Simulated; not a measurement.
# Fe3PO7, PBE: a self-consistent calculation at fixed positions

Program: an electronic-structure code (development build), plane waves with its own PAW datasets. The cell matches entry 9012186 of the Crystallography Open Database, at 1.026 times its volume per atom.

## Input

Lengths are in Å, energies in eV and positions fractional. Keys for the starting density, mixing and convergence are left out.

```yaml
crystal:
  lattice:
    - [4.037497, 2.331047, 2.307384]
    - [-4.037497, 2.331047, 2.307384]
    - [0.0, -4.662103, 2.307384]
  atoms:
    - { symbol: Fe, position: [0.5395, 0.1485, 0.5395] }
    - { symbol: Fe, position: [0.5395, 0.5395, 0.1485] }
    - { symbol: Fe, position: [0.1485, 0.5395, 0.5395] }
    - { symbol: P, position: [0.0, 0.0, 0.0] }
    - { symbol: O, position: [0.2289, 0.2289, 0.2289] }
    - { symbol: O, position: [0.3895, 0.7668, 0.3895] }
    - { symbol: O, position: [0.3895, 0.3895, 0.7668] }
    - { symbol: O, position: [0.7668, 0.3895, 0.3895] }
    - { symbol: O, position: [0.833, 0.144, 0.833] }
    - { symbol: O, position: [0.833, 0.833, 0.144] }
    - { symbol: O, position: [0.144, 0.833, 0.833] }
kpoints:
  mp_grid: { grid: [4, 4, 4], shift: [0.0, 0.0, 0.0] }
magnetization:
  spin_polarized: false
scf:
  occupations: { method: gaussian, width: 0.1474 }
  lower_state_search: "off"
hamiltonian:
  pseudopotentials: { kind: paw }
  xc: pbe
basis:
  ecutwfc: 420
```

## Result

- Free energy: -18165.1993 eV per cell, -1651.3818 eV per atom (its zero depends on the PAW datasets)
- Energy extrapolated to zero smearing: -18165.1495 eV per cell
- Valence electrons: 95
- k-points at the start of the run: 13
- Spin: not polarised

Electrons near each atom are the smooth valence density's integral over a sphere (radii in Å: Fe 1.40, P 1.39, O 0.95). The spheres may overlap, only waves up to 11 Å⁻¹ are summed, and the values aren't ionic charges.

| Atom | Electrons |
|---|---|
| Fe 1 | 16.04 |
| Fe 2 | 16.04 |
| Fe 3 | 16.04 |
| P 4 | 9.88 |
| O 5 | 5.83 |
| O 6 | 5.60 |
| O 7 | 5.60 |
| O 8 | 5.60 |
| O 9 | 5.91 |
| O 10 | 5.91 |
| O 11 | 5.91 |

Long-wave Fourier components of the smooth valence density, as its integral over the cell times exp(-iG·r), in electrons:

| h k l | d, Å | Re | Im |
|---|---|---|---|
| 0 0 1 | 4.920 | -13.5 | -5.97 |
| 0 1 0 | 4.920 | -13.5 | -5.97 |
| 1 0 0 | 4.920 | -13.5 | -5.97 |
| 0 1 -1 | 4.037 | -0.36 | 0.00 |
| 1 0 -1 | 4.037 | -0.36 | 0.00 |
| 1 -1 0 | 4.037 | -0.36 | 0.00 |
| 1 1 -1 | 3.121 | 32.9 | -16.1 |
| 1 -1 1 | 3.121 | 32.9 | -16.1 |
| 1 -1 -1 | 3.121 | 32.9 | 16.1 |
| 0 1 1 | 3.102 | 11.2 | 16.8 |
| 1 0 1 | 3.102 | 11.2 | 16.8 |
| 1 1 0 | 3.102 | 11.2 | 16.8 |
| 0 1 -2 | 2.469 | -1.18 | -10.0 |
| 0 2 -1 | 2.469 | -1.18 | 10.0 |

This state isn't known to be the ground state.
